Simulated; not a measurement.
# HoBaFe2O5, PBE: a self-consistent calculation at fixed positions

Program: an electronic-structure code (development build), plane waves with its own PAW datasets. The cell is strained, with displaced atoms. It was generated, and needn't be a real material.

## Input

Lengths are in Å, energies in eV and positions fractional. Keys for the starting density, mixing and convergence are left out.

```yaml
crystal:
  lattice:
    - [3.977966, -0.055751, 0.076958]
    - [-0.055686, 3.87787, -0.067952]
    - [0.148256, -0.131058, 7.824313]
  atoms:
    - { symbol: Ho, position: [0.01119, 0.989064, 0.506612] }
    - { symbol: Ba, position: [0.988196, 0.994854, 0.995635] }
    - { symbol: Fe, position: [0.489361, 0.496852, 0.26753] }
    - { symbol: Fe, position: [0.489344, 0.496436, 0.741532] }
    - { symbol: O, position: [0.506806, 0.497974, 0.993364] }
    - { symbol: O, position: [0.490974, 0.000257, 0.313184] }
    - { symbol: O, position: [0.487729, 0.002614, 0.686811] }
    - { symbol: O, position: [0.016708, 0.506416, 0.311983] }
    - { symbol: O, position: [0.996544, 0.500665, 0.696503] }
kpoints:
  mp_grid: { grid: [5, 5, 3], shift: [0.0, 0.0, 0.5] }
magnetization:
  spin_polarized: false
scf:
  occupations: { method: fermi_dirac }
  lower_state_search: "off"
hamiltonian:
  pseudopotentials: { kind: paw }
  xc: pbe
basis:
  ecutwfc: 420
```

## Result

- Free energy: -29069.1270 eV per cell, -3229.9030 eV per atom (its zero depends on the PAW datasets)
- Energy extrapolated to zero smearing: -29068.6403 eV per cell
- Valence electrons: 93
- k-points at the start of the run: 38
- Spin: not polarised

Electrons near each atom are the smooth valence density's integral over a sphere (radii in Å: Ho 1.40, Ba 1.40, Fe 1.40, O 0.95). The spheres may overlap, only waves up to 11 Å⁻¹ are summed, and the values aren't ionic charges.

| Atom | Electrons |
|---|---|
| Ho 1 | 18.91 |
| Ba 2 | 7.38 |
| Fe 3 | 15.98 |
| Fe 4 | 16.06 |
| O 5 | 5.60 |
| O 6 | 5.63 |
| O 7 | 5.64 |
| O 8 | 5.63 |
| O 9 | 5.63 |

Long-wave Fourier components of the smooth valence density, as its integral over the cell times exp(-iG·r), in electrons:

| h k l | d, Å | Re | Im |
|---|---|---|---|
| 0 0 1 | 7.817 | -16.3 | 1.45 |
| 1 0 0 | 3.975 | -9.84 | -3.36 |
| 0 0 2 | 3.908 | -14.1 | 1.26 |
| 0 1 0 | 3.875 | -9.93 | 0.77 |
| 1 0 1 | 3.598 | -13.6 | 2.79 |
| 0 1 -1 | 3.519 | -13.9 | -1.34 |
| 1 0 -1 | 3.490 | -12.6 | 1.52 |
| 0 1 1 | 3.426 | -13.4 | -0.57 |
| 1 0 2 | 2.841 | 33.2 | -0.58 |
| 1 -1 0 | 2.813 | 24.8 | -1.39 |
| 0 1 -2 | 2.799 | 33.5 | 4.14 |
| 1 1 0 | 2.737 | 24.4 | 2.11 |
| 1 0 -2 | 2.736 | 31.7 | 3.71 |
| 0 1 2 | 2.707 | 32.4 | -1.52 |

This state isn't known to be the ground state.
